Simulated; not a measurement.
# Pb2Ti2O6, PBE +U: a self-consistent calculation at fixed positions

Program: an electronic-structure code (development build), plane waves with its own PAW datasets. The cell matches entry 2107534 of the Crystallography Open Database, at 0.974 times its volume per atom.

## Input

Lengths are in Å, energies in eV and positions fractional. Keys for the starting density, mixing and convergence are left out.

```yaml
crystal:
  lattice:
    - [3.93888922, 0.0, 3.93888922]
    - [0.0, 3.93888922, 0.0]
    - [3.93888922, 0.0, -3.93888922]
  atoms:
    - { symbol: Pb, position: [0.0, 0.0, 0.0] }
    - { symbol: Pb, position: [0.5, 0.0, 0.5] }
    - { symbol: Ti, position: [0.0, 0.5, 0.5], spin: 1.0 }
    - { symbol: Ti, position: [0.5, 0.5, 0.0], spin: 1.0 }
    - { symbol: O, position: [0.25, 0.5, 0.75] }
    - { symbol: O, position: [0.75, 0.5, 0.25] }
    - { symbol: O, position: [0.0, 0.0, 0.5] }
    - { symbol: O, position: [0.5, 0.0, 0.0] }
    - { symbol: O, position: [0.25, 0.5, 0.25] }
    - { symbol: O, position: [0.75, 0.5, 0.75] }
kpoints:
  mp_grid: { grid: [3, 5, 3], shift: [0.0, 0.0, 0.0] }
magnetization:
  spin_polarized: true
scf:
  occupations: { method: tetrahedron }
hamiltonian:
  pseudopotentials: { kind: paw }
  xc: pbe
  hubbard:
    projectors: all-electron-ortho-atomic
    sites: [{ species: Ti, l: d, u_eff: 4.06 }]
total_charge: -2
basis:
  ecutwfc: 420
```

## Result

- Free energy: -32190.9635 eV per cell, -3219.0963 eV per atom (its zero depends on the PAW datasets)
- Valence electrons: 90
- k-points at the start of the run: 23 (the crystal's symmetry wasn't imposed)
- Spin: collinear
- Total spin moment of the cell: about 2.0 μB

Electrons near each atom are the smooth valence density's integral over a sphere (radii in Å: Pb 1.40, Ti 1.40, O 0.95). The spheres may overlap, only waves up to 11 Å⁻¹ are summed, and the values aren't ionic charges. The spin moments are the program's own, from other spheres that don't overlap.

| Atom | Electrons | Spin moment, μB |
|---|---|---|
| Pb 1 | 11.92 | 0.01 |
| Pb 2 | 11.92 | 0.01 |
| Ti 3 | 12.17 | 0.68 |
| Ti 4 | 12.17 | 0.68 |
| O 5 | 5.79 | 0.00 |
| O 6 | 5.79 | 0.00 |
| O 7 | 5.79 | 0.00 |
| O 8 | 5.79 | 0.00 |
| O 9 | 5.79 | 0.00 |
| O 10 | 5.79 | 0.00 |

Long-wave Fourier components of the smooth valence density, as its integral over the cell times exp(-iG·r), in electrons:

| h k l | d, Å | Re | Im |
|---|---|---|---|
| 0 1 0 | 3.939 | -9.05 | 0.00 |
| 1 0 1 | 3.939 | -9.04 | 0.00 |
| 1 0 -1 | 3.939 | -9.04 | 0.00 |
| 1 1 0 | 3.216 | -0.08 | 0.00 |
| 1 -1 0 | 3.216 | 0.08 | 0.00 |
| 0 0 2 | 2.785 | 18.9 | 0.00 |
| 1 1 1 | 2.785 | 18.7 | 0.00 |
| 1 1 -1 | 2.785 | 18.9 | 0.00 |
| 1 -1 1 | 2.785 | 18.9 | 0.00 |
| 1 -1 -1 | 2.785 | 18.7 | 0.00 |
| 2 0 0 | 2.785 | 18.8 | 0.00 |
| 1 0 2 | 2.491 | -0.09 | 0.00 |
| 1 0 -2 | 2.491 | 0.09 | 0.00 |
| 2 0 1 | 2.491 | 0.09 | 0.00 |

This state isn't known to be the ground state.
